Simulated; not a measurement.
# Al9Sr5, a composed functional: a self-consistent calculation at fixed positions

Program: an electronic-structure code (development build), plane waves with its own PAW datasets. The cell is strained, with displaced atoms. It was generated, and needn't be a real material.

## Input

Lengths are in Å, energies in eV and positions fractional. Keys for the starting density, mixing and convergence are left out.

```yaml
crystal:
  lattice:
    - [5.66689, -0.024776, 0.034236]
    - [-2.854902, 4.984014, -0.011482]
    - [-2.771304, 1.682768, 11.597894]
  atoms:
    - { symbol: Al, position: [0.114911, 0.879278, 0.374142] }
    - { symbol: Al, position: [0.868426, 0.071097, 0.635524] }
    - { symbol: Al, position: [0.99994, 0.977577, 0.027279] }
    - { symbol: Al, position: [0.215506, 0.803354, 0.189337] }
    - { symbol: Al, position: [0.308193, 0.29717, 0.212058] }
    - { symbol: Al, position: [0.72857, 0.753627, 0.182666] }
    - { symbol: Al, position: [0.782537, 0.279134, 0.793426] }
    - { symbol: Al, position: [0.278922, 0.21618, 0.794955] }
    - { symbol: Al, position: [0.767313, 0.744684, 0.804266] }
    - { symbol: Sr, position: [0.301288, 0.649826, 0.952452] }
    - { symbol: Sr, position: [0.627254, 0.275728, 0.054648] }
    - { symbol: Sr, position: [0.507702, 0.511877, 0.487035] }
    - { symbol: Sr, position: [0.223637, 0.748222, 0.658474] }
    - { symbol: Sr, position: [0.771853, 0.233715, 0.367551] }
kpoints:
  mp_grid: { grid: [4, 4, 2], shift: [0.0, 0.5, 0.5] }
magnetization:
  spin_polarized: false
scf:
  occupations: { method: methfessel_paxton, width: 0.0976 }
  lower_state_search: "off"
hamiltonian:
  pseudopotentials: { kind: paw }
  xc:
    exchange: { pbe: { weight: 1.0, kappa: 0.762, mu: 0.2211 } }
    correlation: pbe
basis:
  ecutwfc: 420
```

## Result

- Free energy: -22559.8210 eV per cell, -1611.4158 eV per atom (its zero depends on the PAW datasets)
- Energy extrapolated to zero smearing: -22559.8199 eV per cell
- Valence electrons: 77
- k-points at the start of the run: 16
- Spin: not polarised

Electrons near each atom are the smooth valence density's integral over a sphere (radii in Å: Al 1.40, Sr 1.40). The spheres may overlap, only waves up to 11 Å⁻¹ are summed, and the values aren't ionic charges.

| Atom | Electrons |
|---|---|
| Al 1 | 2.10 |
| Al 2 | 2.21 |
| Al 3 | 2.25 |
| Al 4 | 2.28 |
| Al 5 | 2.19 |
| Al 6 | 2.27 |
| Al 7 | 2.06 |
| Al 8 | 2.09 |
| Al 9 | 2.15 |
| Sr 10 | 8.18 |
| Sr 11 | 8.22 |
| Sr 12 | 8.03 |
| Sr 13 | 8.16 |
| Sr 14 | 8.15 |

Long-wave Fourier components of the smooth valence density, as its integral over the cell times exp(-iG·r), in electrons:

| h k l | d, Å | Re | Im |
|---|---|---|---|
| 0 0 1 | 11.613 | 1.23 | -0.41 |
| 0 0 2 | 5.806 | 8.22 | 0.19 |
| 0 1 0 | 4.920 | -7.14 | 0.03 |
| 1 -1 -1 | 4.886 | -0.30 | 0.39 |
| 1 0 0 | 4.865 | -8.22 | -1.04 |
| 0 1 1 | 4.784 | -9.33 | -1.25 |
| 1 -1 0 | 4.766 | -9.43 | -1.06 |
| 1 0 -1 | 4.707 | -11.0 | -4.81 |
| 0 1 -1 | 4.313 | 11.4 | 0.58 |
| 1 0 1 | 4.295 | 8.44 | -0.49 |
| 1 -1 -2 | 4.281 | 8.51 | 1.35 |
| 0 1 2 | 4.051 | -3.43 | -3.96 |
| 1 -1 1 | 4.049 | -7.07 | -2.34 |
| 1 0 -2 | 3.989 | -5.19 | 0.32 |

This state isn't known to be the ground state.
